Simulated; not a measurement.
# RuMo, B3LYP: a self-consistent calculation at fixed positions

Program: an electronic-structure code (development build), plane waves with its own PAW datasets. The system is an isolated atom, molecule or cluster in a periodic box.

## Input

Lengths are in Å, energies in eV and positions fractional. Keys for the starting density, mixing and convergence are left out.

```yaml
crystal:
  lattice:
    - [9.36398, 0.0, 0.0]
    - [0.0, 9.795605, 0.0]
    - [0.0, 0.0, 12.248885]
  atoms:
    - { symbol: Ru, position: [0.514056746, 0.465636508, 0.373111698], spin: 4.0 }
    - { symbol: Mo, position: [0.485943254, 0.534363492, 0.626888302], spin: 6.0 }
kpoints:
  mp_grid: { grid: [1, 1, 1], shift: [0, 0, 0] }
magnetization:
  spin_polarized: true
scf:
  occupations: { method: fermi_dirac, width: 0.0483 }
hamiltonian:
  pseudopotentials: { kind: paw }
  xc: b3lyp
basis:
  ecutwfc: 420
```

## Result

- Free energy: -10848.2293 eV per cell, -5424.1147 eV per atom (its zero depends on the PAW datasets)
- Energy extrapolated to zero smearing: -10848.2293 eV per cell
- Valence electrons: 30
- k-points at the start of the run: 1
- Spin: collinear
- Total spin moment of the cell: about 2.0 μB

Electrons near each atom are the smooth valence density's integral over a sphere (radii in Å: Ru 1.40, Mo 1.40). The spheres may overlap, only waves up to 11 Å⁻¹ are summed, and the values aren't ionic charges. The spin moments are the program's own, from other spheres that don't overlap.

| Atom | Electrons | Spin moment, μB |
|---|---|---|
| Ru 1 | 14.50 | -2.84 |
| Mo 2 | 12.21 | 4.21 |

Long-wave Fourier components of the smooth valence density, as its integral over the cell times exp(-iG·r), in electrons:

| h k l | d, Å | Re | Im |
|---|---|---|---|
| 0 0 1 | 12.249 | -20.3 | -1.51 |
| 0 1 0 | 9.796 | -27.6 | -0.46 |
| 1 0 0 | 9.364 | -27.9 | 0.19 |
| 0 1 1 | 7.650 | 14.5 | 1.80 |
| 0 1 -1 | 7.650 | 22.8 | -1.17 |
| 1 0 1 | 7.439 | 20.6 | 1.38 |
| 1 0 -1 | 7.439 | 17.2 | -1.64 |
| 1 1 0 | 6.769 | 26.2 | 0.27 |
| 1 -1 0 | 6.769 | 25.3 | -0.64 |
| 0 0 2 | 6.124 | -0.34 | 2.08 |
| 1 1 1 | 5.924 | -15.5 | -1.68 |
| 1 1 -1 | 5.924 | -20.1 | 1.31 |
| 1 -1 1 | 5.924 | -22.5 | -1.00 |
| 1 -1 -1 | 5.924 | -11.7 | 1.87 |

This state isn't known to be the ground state.
